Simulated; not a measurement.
# F6SnFe, r2SCAN +U: a self-consistent calculation at fixed positions

Program: an electronic-structure code (development build), plane waves with its own PAW datasets. The cell is a known structure type with other elements put in, at an estimated volume. It was generated, and needn't be a real material.

## Input

Lengths are in Å, energies in eV and positions fractional. Keys for the starting density, mixing and convergence are left out.

```yaml
crystal:
  lattice:
    - [2.97327017, 1.48907252, 4.22076989]
    - [-2.23862621, 4.52356119, 0.0]
    - [-2.46740532, 1.48907252, 4.22076989]
  atoms:
    - { symbol: F, position: [0.748, 0.247, 0.123] }
    - { symbol: F, position: [0.252, 0.753, 0.877] }
    - { symbol: F, position: [0.737, 0.61, 0.529] }
    - { symbol: F, position: [0.263, 0.39, 0.471] }
    - { symbol: Sn, position: [0.5, 0.5, 0.0] }
    - { symbol: Fe, position: [0.0, 0.0, 0.0] }
    - { symbol: F, position: [0.25, 0.133, 0.114] }
    - { symbol: F, position: [0.75, 0.867, 0.886] }
kpoints:
  mp_grid: { grid: [4, 4, 5], shift: [0.0, 0.0, 0.5] }
magnetization:
  spin_polarized: true
scf:
  occupations: { method: cold, width: 0.2451 }
hamiltonian:
  pseudopotentials: { kind: paw }
  xc: r2scan
  hubbard:
    projectors: all-electron-ortho-atomic
    sites: [{ species: Fe, l: d, u_eff: 3.16 }]
basis:
  ecutwfc: 500
```

## Result

- Free energy: -15385.6679 eV per cell, -1923.2085 eV per atom (its zero depends on the PAW datasets)
- Energy extrapolated to zero smearing: -15385.6679 eV per cell
- Valence electrons: 72
- k-points at the start of the run: 42
- Spin: collinear
- Total spin moment of the cell: about 4.0 μB

Electrons near each atom are the smooth valence density's integral over a sphere (radii in Å: F 0.96, Sn 1.40, Fe 1.40). The spheres may overlap, only waves up to 11 Å⁻¹ are summed, and the values aren't ionic charges. The spin moments are the program's own, from other spheres that don't overlap.

| Atom | Electrons | Spin moment, μB |
|---|---|---|
| F 1 | 6.82 | 0.03 |
| F 2 | 6.82 | 0.03 |
| F 3 | 6.80 | 0.02 |
| F 4 | 6.80 | 0.02 |
| Sn 5 | 13.15 | 0.01 |
| Fe 6 | 15.82 | 3.39 |
| F 7 | 6.82 | 0.03 |
| F 8 | 6.82 | 0.03 |

Eigenvalues of the Hubbard occupation matrices (spin up; spin down):

- Fe 6 3d: 0.99 0.99 1.00 1.00 1.00; 0.03 0.03 0.06 0.10 0.99

Long-wave Fourier components of the smooth valence density, as its integral over the cell times exp(-iG·r), in electrons:

| h k l | d, Å | Re | Im |
|---|---|---|---|
| 1 0 0 | 4.577 | 1.80 | 0.00 |
| 0 1 0 | 4.266 | 2.00 | 0.00 |
| 1 0 1 | 4.221 | 2.23 | 0.00 |
| 0 1 1 | 4.163 | 2.76 | 0.00 |
| 0 0 1 | 3.830 | 27.8 | 0.00 |
| 1 1 1 | 3.673 | 26.9 | 0.00 |
| 1 -1 0 | 3.671 | 26.8 | 0.00 |
| 1 1 0 | 2.761 | 15.0 | 0.00 |
| 1 -1 -1 | 2.704 | 12.4 | 0.00 |
| 2 0 1 | 2.677 | 13.0 | 0.00 |
| 1 -1 1 | 2.599 | 5.95 | 0.00 |
| 1 1 2 | 2.553 | 1.96 | 0.00 |
| 0 2 1 | 2.523 | 2.48 | 0.00 |
| 1 0 -1 | 2.386 | 5.28 | 0.00 |

This state isn't known to be the ground state.
